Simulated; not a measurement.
# Sr2H2I2, r2SCAN: a self-consistent calculation at fixed positions

Program: an electronic-structure code (development build), plane waves with its own PAW datasets. The cell is a known structure type with other elements put in, at an estimated volume, with no exact symmetry. It was generated, and needn't be a real material.

## Input

Lengths are in Å, energies in eV and positions fractional. Keys for the starting density, mixing and convergence are left out.

```yaml
crystal:
  lattice:
    - [4.23486502, 0.06304536, 0.00128825]
    - [0.06304536, 4.1994466, -0.03974191]
    - [0.00248955, -0.07682835, 8.24006251]
  atoms:
    - { symbol: Sr, position: [0.022866, 0.499892, 0.192632] }
    - { symbol: Sr, position: [0.483201, 0.962994, 0.834562] }
    - { symbol: H, position: [0.015806, 0.003065, 0.018041] }
    - { symbol: H, position: [0.504715, 0.434259, 0.025494] }
    - { symbol: I, position: [0.07824, 0.495891, 0.684269] }
    - { symbol: I, position: [0.487941, 0.960069, 0.286827] }
kpoints:
  mp_grid: { grid: [4, 4, 3], shift: [0.0, 0.0, 0.5] }
magnetization:
  spin_polarized: false
scf:
  occupations: { method: fermi_dirac, width: 0.0241 }
  lower_state_search: "off"
hamiltonian:
  pseudopotentials: { kind: paw }
  xc: r2scan
basis:
  ecutwfc: 500
```

## Result

- Free energy: -22204.8432 eV per cell, -3700.8072 eV per atom (its zero depends on the PAW datasets)
- Energy extrapolated to zero smearing: -22204.8432 eV per cell
- Valence electrons: 56
- k-points at the start of the run: 26
- Spin: not polarised

Electrons near each atom are the smooth valence density's integral over a sphere (radii in Å: Sr 1.40, H 0.66, I 1.40). The spheres may overlap, only waves up to 11 Å⁻¹ are summed, and the values aren't ionic charges.

| Atom | Electrons |
|---|---|
| Sr 1 | 8.11 |
| Sr 2 | 8.06 |
| H 3 | 0.65 |
| H 4 | 0.65 |
| I 5 | 15.24 |
| I 6 | 15.28 |

Long-wave Fourier components of the smooth valence density, as its integral over the cell times exp(-iG·r), in electrons:

| h k l | d, Å | Re | Im |
|---|---|---|---|
| 0 0 1 | 8.239 | -0.36 | -1.85 |
| 1 0 0 | 4.233 | -1.52 | -8.76 |
| 0 1 0 | 4.197 | -0.51 | 3.92 |
| 0 0 2 | 4.120 | -25.8 | -2.82 |
| 0 1 -1 | 3.769 | 1.04 | 11.8 |
| 1 0 1 | 3.767 | 1.71 | 12.9 |
| 1 0 -1 | 3.764 | -6.47 | -9.28 |
| 0 1 1 | 3.712 | 4.97 | -12.3 |
| 1 1 0 | 3.026 | -26.2 | 0.64 |
| 0 1 -2 | 2.968 | 1.81 | -21.7 |
| 1 0 2 | 2.954 | -1.39 | -13.2 |
| 1 0 -2 | 2.951 | 4.93 | 22.4 |
| 1 -1 0 | 2.937 | -25.8 | 7.47 |
| 0 1 2 | 2.913 | -2.81 | 15.5 |

This state isn't known to be the ground state.
